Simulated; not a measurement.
# S4Tl4, a composed functional: a self-consistent calculation at fixed positions

Program: an electronic-structure code (development build), plane waves with its own PAW datasets. The cell is a slab in vacuum. It was generated, and needn't be a real material.

## Input

Lengths are in Å, energies in eV and positions fractional. Keys for the starting density, mixing and convergence are left out.

```yaml
crystal:
  lattice:
    - [6.984126, 0.0, 0.0]
    - [-2.295792, -6.331396, 0.0]
    - [0.0, 0.0, 21.49282445]
  atoms:
    - { symbol: S, position: [0.38195, 0.947342, 0.56159988] }
    - { symbol: S, position: [0.386003, 0.966147, 0.39548083] }
    - { symbol: S, position: [0.886381, 0.793538, 0.47774208] }
    - { symbol: S, position: [0.228775, 0.457787, 0.48115097] }
    - { symbol: Tl, position: [0.166941, 0.762143, 0.47460785] }
    - { symbol: Tl, position: [0.704976, 0.264779, 0.47122737] }
    - { symbol: Tl, position: [0.471917, 0.527012, 0.60451917] }
    - { symbol: Tl, position: [0.972489, 0.040348, 0.59779272] }
kpoints:
  mp_grid: { grid: [3, 3, 1], shift: [0.0, 0.5, 0.0] }
magnetization:
  spin_polarized: false
scf:
  occupations: { method: fermi_dirac }
  lower_state_search: "off"
hamiltonian:
  pseudopotentials: { kind: paw }
  xc: { exchange: r2scan, correlation: pbe }
efield:
  axis: 3
  dipole_correction: true
basis:
  ecutwfc: 500
```

## Result

- Free energy: -49446.4805 eV per cell, -6180.8101 eV per atom (its zero depends on the PAW datasets)
- Energy extrapolated to zero smearing: -49446.3446 eV per cell
- Valence electrons: 76
- k-points at the start of the run: 5
- Spin: not polarised

Electrons near each atom are the smooth valence density's integral over a sphere (radii in Å: S 1.32, Tl 1.40). The spheres may overlap, only waves up to 11 Å⁻¹ are summed, and the values aren't ionic charges.

| Atom | Electrons |
|---|---|
| S 1 | 5.23 |
| S 2 | 5.14 |
| S 3 | 5.60 |
| S 4 | 5.31 |
| Tl 5 | 11.98 |
| Tl 6 | 11.07 |
| Tl 7 | 11.10 |
| Tl 8 | 11.11 |

Long-wave Fourier components of the smooth valence density, as its integral over the cell times exp(-iG·r), in electrons:

| h k l | d, Å | Re | Im |
|---|---|---|---|
| 0 0 1 | 21.493 | -67.7 | 7.81 |
| 0 0 2 | 10.746 | 46.7 | -10.7 |
| 0 0 3 | 7.164 | -22.2 | 6.44 |
| 1 0 0 | 6.566 | -0.82 | -7.73 |
| 0 1 0 | 6.331 | 6.02 | 5.44 |
| 1 0 1 | 6.279 | -0.92 | 6.22 |
| 1 0 -1 | 6.279 | -0.12 | 7.04 |
| 0 1 1 | 6.073 | -4.04 | -6.30 |
| 0 1 -1 | 6.073 | -5.63 | -3.96 |
| 1 -1 0 | 5.613 | -2.93 | -3.92 |
| 1 0 2 | 5.603 | 3.94 | -2.83 |
| 1 0 -2 | 5.603 | 3.51 | -4.91 |
| 0 1 2 | 5.455 | 0.55 | 5.18 |
| 0 1 -2 | 5.455 | 2.99 | 3.46 |

This state isn't known to be the ground state.
